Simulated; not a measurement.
# Al4Sr, PBE: a self-consistent calculation at fixed positions

Program: an electronic-structure code (development build), plane waves with its own PAW datasets. The cell is strained, with displaced atoms. It was generated, and needn't be a real material.

## Input

Lengths are in Å, energies in eV and positions fractional. Keys for the starting density, mixing and convergence are left out.

```yaml
crystal:
  lattice:
    - [6.8e-05, 4.522238, -0.000184]
    - [4.52267, 6.8e-05, 0.000134]
    - [2.261202, 2.261383, -5.645056]
  atoms:
    - { symbol: Al, position: [0.732411, 0.208045, 0.554393] }
    - { symbol: Al, position: [0.24207, 0.73519, 0.494457] }
    - { symbol: Al, position: [0.411867, 0.350706, 0.209902] }
    - { symbol: Al, position: [0.617516, 0.565432, 0.798328] }
    - { symbol: Sr, position: [0.008897, 0.945713, 0.035666] }
kpoints:
  mp_grid: { grid: [4, 4, 3], shift: [0.5, 0.5, 0.5] }
magnetization:
  spin_polarized: false
scf:
  occupations: { method: cold, width: 0.1242 }
  lower_state_search: "off"
hamiltonian:
  pseudopotentials: { kind: paw }
  xc: pbe
basis:
  ecutwfc: 420
```

## Result

- Free energy: -5694.6768 eV per cell, -1138.9354 eV per atom (its zero depends on the PAW datasets)
- Energy extrapolated to zero smearing: -5694.6764 eV per cell
- Valence electrons: 22
- k-points at the start of the run: 24
- Spin: not polarised

Electrons near each atom are the smooth valence density's integral over a sphere (radii in Å: Al 1.40, Sr 1.40). The spheres may overlap, only waves up to 11 Å⁻¹ are summed, and the values aren't ionic charges.

| Atom | Electrons |
|---|---|
| Al 1 | 1.93 |
| Al 2 | 1.93 |
| Al 3 | 2.14 |
| Al 4 | 2.22 |
| Sr 5 | 8.06 |

Long-wave Fourier components of the smooth valence density, as its integral over the cell times exp(-iG·r), in electrons:

| h k l | d, Å | Re | Im |
|---|---|---|---|
| 0 0 1 | 5.645 | 4.83 | -1.17 |
| 0 1 0 | 4.198 | 4.19 | 1.62 |
| 0 1 1 | 4.198 | 4.44 | 0.22 |
| 1 0 1 | 4.198 | 3.55 | -1.48 |
| 1 0 0 | 4.198 | 4.13 | -0.17 |
| 1 1 1 | 3.198 | 4.93 | 0.36 |
| 1 -1 0 | 3.198 | 4.44 | -2.27 |
| 0 1 -1 | 2.893 | 3.81 | 2.42 |
| 1 0 2 | 2.893 | 4.45 | -2.26 |
| 0 1 2 | 2.893 | 4.43 | -0.37 |
| 1 0 -1 | 2.893 | 4.85 | 0.77 |
| 0 0 2 | 2.822 | 3.77 | -2.00 |
| 1 -1 1 | 2.783 | 4.17 | -2.60 |
| 1 1 2 | 2.783 | 4.94 | -0.66 |

This state isn't known to be the ground state.
